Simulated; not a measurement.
# Re, PBE: a self-consistent calculation at fixed positions

Program: an electronic-structure code (development build), plane waves with its own PAW datasets. The cell is a known structure type with other elements put in, then strained and with its atoms displaced. It was generated, and needn't be a real material.

## Input

Lengths are in Å, energies in eV and positions fractional. Keys for the starting density, mixing and convergence are left out.

```yaml
crystal:
  lattice:
    - [-0.019907, 1.881094, 1.933643]
    - [1.873002, -0.024409, 1.938145]
    - [1.867405, 1.879999, -0.018812]
  atoms:
    - { symbol: Re, position: [0.981036, 0.959784, 0.089294] }
kpoints:
  mp_grid: { grid: [8, 8, 8], shift: [0.0, 0.0, 0.5] }
magnetization:
  spin_polarized: false
scf:
  occupations: { method: fermi_dirac }
  lower_state_search: "off"
hamiltonian:
  pseudopotentials: { kind: paw }
  xc: pbe
basis:
  ecutwfc: 420
```

## Result

- Free energy: -10867.8954 eV per cell, -10867.8954 eV per atom (its zero depends on the PAW datasets)
- Energy extrapolated to zero smearing: -10867.8821 eV per cell
- Valence electrons: 15
- k-points at the start of the run: 256
- Spin: not polarised

Electrons near each atom are the smooth valence density's integral over a sphere (radii in Å: Re 1.40). The spheres may overlap, only waves up to 11 Å⁻¹ are summed, and the values aren't ionic charges.

| Atom | Electrons |
|---|---|
| Re 1 | 14.20 |

Long-wave Fourier components of the smooth valence density, as its integral over the cell times exp(-iG·r), in electrons:

| h k l | d, Å | Re | Im |
|---|---|---|---|
| 0 1 0 | 2.214 | 5.26 | 1.36 |
| 1 0 0 | 2.207 | 5.36 | 0.64 |
| 0 0 1 | 2.204 | 4.56 | -2.86 |
| 1 1 1 | 2.176 | 5.17 | -0.99 |
| 1 1 0 | 1.945 | 3.97 | 1.55 |
| 1 0 1 | 1.893 | 3.63 | -1.72 |
| 0 1 1 | 1.880 | 3.77 | -1.20 |
| 0 1 -1 | 1.365 | 1.17 | 1.24 |
| 1 0 -1 | 1.357 | 1.30 | 1.05 |
| 2 1 1 | 1.348 | 1.62 | -0.11 |
| 1 2 1 | 1.347 | 1.62 | 0.10 |
| 1 -1 0 | 1.343 | 1.60 | -0.21 |
| 1 1 2 | 1.325 | 1.12 | -1.04 |
| 1 1 -1 | 1.171 | 0.48 | 0.65 |

This state isn't known to be the ground state.
